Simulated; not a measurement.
# Rb2TeCl6, r2SCAN: a self-consistent calculation at fixed positions

Program: an electronic-structure code (development build), plane waves with its own PAW datasets. The cell is strained, with displaced atoms. It was generated, and needn't be a real material.

## Input

Lengths are in Å, energies in eV and positions fractional. Keys for the starting density, mixing and convergence are left out.

```yaml
crystal:
  lattice:
    - [0.068715, 4.988843, 5.150116]
    - [5.019561, 0.020795, 5.198036]
    - [4.999703, 5.016905, 0.040653]
  atoms:
    - { symbol: Rb, position: [0.251134, 0.24703, 0.25498] }
    - { symbol: Rb, position: [0.748222, 0.74142, 0.77682] }
    - { symbol: Te, position: [0.008475, 0.017484, 0.977047] }
    - { symbol: Cl, position: [0.753662, 0.246556, 0.241214] }
    - { symbol: Cl, position: [0.224506, 0.770523, 0.246329] }
    - { symbol: Cl, position: [0.242551, 0.753992, 0.751783] }
    - { symbol: Cl, position: [0.753173, 0.247833, 0.74763] }
    - { symbol: Cl, position: [0.23915, 0.2414, 0.759309] }
    - { symbol: Cl, position: [0.758989, 0.755761, 0.231436] }
kpoints:
  mp_grid: { grid: [3, 3, 3], shift: [0.0, 0.5, 0.0] }
magnetization:
  spin_polarized: false
scf:
  occupations: { method: gaussian, width: 0.0714 }
  lower_state_search: "off"
hamiltonian:
  pseudopotentials: { kind: paw }
  xc: r2scan
basis:
  ecutwfc: 500
```

## Result

- Free energy: -20064.6838 eV per cell, -2229.4093 eV per atom (its zero depends on the PAW datasets)
- Energy extrapolated to zero smearing: -20064.6838 eV per cell
- Valence electrons: 76
- k-points at the start of the run: 14
- Spin: not polarised

Electrons near each atom are the smooth valence density's integral over a sphere (radii in Å: Rb 1.40, Te 1.40, Cl 1.28). The spheres may overlap, only waves up to 11 Å⁻¹ are summed, and the values aren't ionic charges.

| Atom | Electrons |
|---|---|
| Rb 1 | 7.44 |
| Rb 2 | 7.44 |
| Te 3 | 14.08 |
| Cl 4 | 6.25 |
| Cl 5 | 6.26 |
| Cl 6 | 6.25 |
| Cl 7 | 6.26 |
| Cl 8 | 6.29 |
| Cl 9 | 6.22 |

Long-wave Fourier components of the smooth valence density, as the integral over the cell of the density times exp(-iG·r), in electrons:

| h k l | d, Å | Re | Im |
|---|---|---|---|
| 1 1 1 | 5.868 | 13.5 | -0.08 |
| 0 1 0 | 5.835 | 14.6 | -1.37 |
| 0 0 1 | 5.806 | 15.5 | 1.70 |
| 1 0 0 | 5.762 | 15.3 | -0.49 |
| 1 1 0 | 5.153 | 10.7 | -2.48 |
| 1 0 1 | 4.992 | 10.7 | 2.19 |
| 0 1 1 | 4.974 | 10.6 | 1.03 |
| 1 2 1 | 3.611 | 11.8 | -2.58 |
| 0 1 -1 | 3.588 | 11.5 | -0.64 |
| 2 1 1 | 3.583 | 11.9 | -2.29 |
| 1 0 -1 | 3.548 | 11.6 | -0.31 |
| 1 1 2 | 3.541 | 11.5 | -0.57 |
| 1 -1 0 | 3.507 | 11.9 | -0.97 |
| 2 2 1 | 3.105 | 8.88 | -1.75 |

This state isn't known to be the ground state.
